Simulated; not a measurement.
# PdLi2O2, HSE06: a self-consistent calculation at fixed positions

Program: an electronic-structure code (development build), plane waves with its own PAW datasets. The cell is strained, with displaced atoms. It was generated, and needn't be a real material.

## Input

Lengths are in Å, energies in eV and positions fractional. Keys for the starting density, mixing and convergence are left out.

```yaml
crystal:
  lattice:
    - [-0.094064, 3.018914, -0.077442]
    - [3.828809, -0.118252, -0.051729]
    - [1.932062, 1.572077, -4.792071]
  atoms:
    - { symbol: Pd, position: [0.927798, 0.978834, 0.02374], spin: 1.0 }
    - { symbol: Li, position: [0.268315, 0.256351, 0.473281] }
    - { symbol: Li, position: [0.720776, 0.711941, 0.532027] }
    - { symbol: O, position: [0.64108, 0.161719, 0.71679] }
    - { symbol: O, position: [0.365107, 0.855988, 0.298241] }
kpoints:
  mp_grid: { grid: [4, 3, 2], shift: [0, 0, 0] }
magnetization:
  spin_polarized: true
scf:
  occupations: { method: fermi_dirac }
hamiltonian:
  pseudopotentials: { kind: paw }
  xc: hse06
basis:
  ecutwfc: 420
```

## Result

The hybrid ran on the mesh above. Its free energy and density were then corrected to a 6×5×4 mesh, by adding the change that a PBE run showed between the two meshes.

- Free energy: -8520.2612 eV per cell, -1704.0522 eV per atom (its zero depends on the PAW datasets)
- Valence electrons: 36
- k-points at the start of the run: 14
- Spin: collinear, with every site's spin moment under 0.01 μB

Electrons near each atom are the smooth valence density's integral over a sphere (radii in Å: Pd 1.40, Li 1.40, O 0.95). The spheres may overlap, only waves up to 11 Å⁻¹ are summed, and the values aren't ionic charges.

| Atom | Electrons |
|---|---|
| Pd 1 | 17.79 |
| Li 2 | 3.73 |
| Li 3 | 3.95 |
| O 4 | 5.72 |
| O 5 | 5.84 |

Long-wave Fourier components of the smooth valence density, as the integral over the cell of the density times exp(-iG·r), in electrons:

| h k l | d, Å | Re | Im |
|---|---|---|---|
| 0 0 1 | 4.721 | 7.32 | -1.95 |
| 0 1 1 | 3.580 | 19.2 | -0.88 |
| 0 1 0 | 3.507 | 17.7 | 1.31 |
| 1 0 1 | 2.914 | 5.65 | 3.74 |
| 1 0 0 | 2.826 | 3.84 | 4.96 |
| 0 1 2 | 2.466 | 3.29 | -0.49 |
| 1 -1 0 | 2.441 | 4.83 | 2.53 |
| 0 1 -1 | 2.395 | 2.90 | 2.81 |
| 0 0 2 | 2.361 | 5.66 | -2.26 |
| 1 1 1 | 2.296 | 4.18 | 5.06 |
| 1 0 2 | 2.236 | 16.0 | 0.59 |
| 1 -1 1 | 2.190 | 7.61 | 1.66 |
| 1 -1 -1 | 2.148 | 5.44 | 3.95 |
| 1 0 -1 | 2.121 | 13.8 | 4.87 |

This state isn't known to be the ground state.
